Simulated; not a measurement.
# S2Mo, HSE06: a self-consistent calculation at fixed positions

Program: an electronic-structure code (development build), plane waves with its own PAW datasets. The cell is a known structure type with other elements put in, at an estimated volume. It was generated, and needn't be a real material.

## Input

Lengths are in Å, energies in eV and positions fractional. Keys for the starting density, mixing and convergence are left out.

```yaml
crystal:
  lattice:
    - [3.151253, 0.0, 0.0]
    - [-1.575627, 2.72907, 0.0]
    - [-1.575627, 0.90969, 6.187637]
  atoms:
    - { symbol: S, position: [0.7497, 0.2503, 0.249] }
    - { symbol: Mo, position: [0.3333, 0.6667, 0.0] }
    - { symbol: S, position: [0.5833, 0.4167, 0.75] }
kpoints:
  mp_grid: { grid: [4, 4, 2], shift: [0, 0, 0] }
magnetization:
  spin_polarized: false
scf:
  occupations: { method: methfessel_paxton, width: 0.1334 }
hamiltonian:
  pseudopotentials: { kind: paw }
  xc: hse06
basis:
  ecutwfc: 420
```

## Result

The hybrid ran on the mesh above. Its free energy and density were then corrected to a 7×7×3 mesh, by adding the change that a PBE run showed between the two meshes.

- Free energy: -6765.8043 eV per cell, -2255.2681 eV per atom (its zero depends on the PAW datasets)
- Valence electrons: 26
- k-points at the start of the run: 14
- Spin: not polarised

Electrons near each atom are the smooth valence density's integral over a sphere (radii in Å: S 1.32, Mo 1.40). The spheres may overlap, only waves up to 11 Å⁻¹ are summed, and the values aren't ionic charges.

| Atom | Electrons |
|---|---|
| S 1 | 5.53 |
| Mo 2 | 12.99 |
| S 3 | 5.53 |

Long-wave Fourier components of the smooth valence density, as its integral over the cell times exp(-iG·r), in electrons:

| h k l | d, Å | Re | Im |
|---|---|---|---|
| 0 0 1 | 6.188 | 11.9 | 0.00 |
| 0 0 2 | 3.094 | 2.48 | -0.03 |
| 0 1 0 | 2.700 | -5.28 | 2.69 |
| 1 0 0 | 2.700 | -5.28 | -2.69 |
| 1 -1 -1 | 2.700 | -5.28 | 2.68 |
| 0 1 1 | 2.618 | -4.27 | 3.93 |
| 1 0 -1 | 2.618 | -4.27 | -3.93 |
| 1 -1 0 | 2.618 | -4.27 | 3.92 |
| 1 0 1 | 2.352 | -2.04 | -6.13 |
| 0 1 -1 | 2.352 | -2.04 | 6.13 |
| 1 -1 -2 | 2.352 | -2.05 | 6.12 |
| 0 1 2 | 2.199 | -1.49 | 6.13 |
| 1 0 -2 | 2.199 | -1.49 | -6.13 |
| 1 -1 1 | 2.199 | -1.49 | 6.13 |

This state isn't known to be the ground state.
